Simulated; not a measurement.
# Eu2Lu2Cu2Te6, r2SCAN: a self-consistent calculation at fixed positions

Program: an electronic-structure code (development build), plane waves with its own PAW datasets. The cell is a crystal's, with a point defect. It was generated, and needn't be a real material.

## Input

Lengths are in Å, energies in eV and positions fractional. Keys for the starting density, mixing and convergence are left out.

```yaml
crystal:
  lattice:
    - [4.38408, 0.080053, 0.058861]
    - [2.058849, -7.162626, -0.124675]
    - [-0.152406, -0.239824, -11.263426]
  atoms:
    - { symbol: Eu, position: [0.763428, 0.484687, 0.750702] }
    - { symbol: Eu, position: [0.247436, 0.513647, 0.247116] }
    - { symbol: Lu, position: [0.002232, 0.005021, 0.007041] }
    - { symbol: Lu, position: [0.996269, 0.995833, 0.500322] }
    - { symbol: Cu, position: [0.465448, 0.062764, 0.753742] }
    - { symbol: Te, position: [0.537445, 0.932429, 0.250325] }
    - { symbol: Te, position: [0.072256, 0.845632, 0.751955] }
    - { symbol: Te, position: [0.925311, 0.156668, 0.248662] }
    - { symbol: Cu, position: [0.341105, 0.294592, 0.937143] }
    - { symbol: Te, position: [0.63149, 0.725286, 0.437579] }
    - { symbol: Te, position: [0.653238, 0.714619, 0.06181] }
    - { symbol: Te, position: [0.339911, 0.286881, 0.559616] }
kpoints:
  mp_grid: { grid: [4, 3, 2], shift: [0.5, 0.0, 0.0] }
magnetization:
  spin_polarized: false
scf:
  occupations: { method: fermi_dirac }
  lower_state_search: standard
hamiltonian:
  pseudopotentials: { kind: paw }
  xc: r2scan
basis:
  ecutwfc: 500
```

## Result

- Free energy: -102269.5577 eV per cell, -8522.4631 eV per atom (its zero depends on the PAW datasets)
- Energy extrapolated to zero smearing: -102269.3472 eV per cell
- Valence electrons: 218
- k-points at the start of the run: 12
- Spin: not polarised

Electrons near each atom are the smooth valence density's integral over a sphere (radii in Å: Eu 1.40, Lu 1.40, Cu 1.40, Te 1.40). The spheres may overlap, only waves up to 11 Å⁻¹ are summed, and the values aren't ionic charges.

| Atom | Electrons |
|---|---|
| Eu 1 | 14.64 |
| Eu 2 | 14.69 |
| Lu 3 | 22.72 |
| Lu 4 | 22.78 |
| Cu 5 | 18.36 |
| Te 6 | 14.41 |
| Te 7 | 14.24 |
| Te 8 | 14.35 |
| Cu 9 | 18.21 |
| Te 10 | 14.32 |
| Te 11 | 14.24 |
| Te 12 | 14.20 |

Long-wave Fourier components of the smooth valence density, as its integral over the cell times exp(-iG·r), in electrons:

| h k l | d, Å | Re | Im |
|---|---|---|---|
| 0 0 1 | 11.253 | 4.06 | 3.43 |
| 0 1 0 | 7.194 | 48.2 | -4.66 |
| 0 1 1 | 6.180 | 11.7 | -2.71 |
| 0 1 -1 | 5.949 | -16.1 | -6.82 |
| 0 0 2 | 5.626 | -0.56 | 1.88 |
| 0 1 2 | 4.525 | 20.1 | -2.94 |
| 0 1 -2 | 4.345 | 13.7 | 0.04 |
| 1 0 0 | 4.233 | 4.92 | -5.88 |
| 1 1 0 | 4.149 | -0.72 | 3.56 |
| 1 0 -1 | 4.012 | -9.94 | 1.26 |
| 1 0 1 | 3.914 | 7.17 | -8.32 |
| 1 1 -1 | 3.909 | 4.23 | 10.0 |
| 1 1 1 | 3.878 | -10.4 | -5.24 |
| 0 0 3 | 3.751 | -1.48 | -2.75 |

This state isn't known to be the ground state.
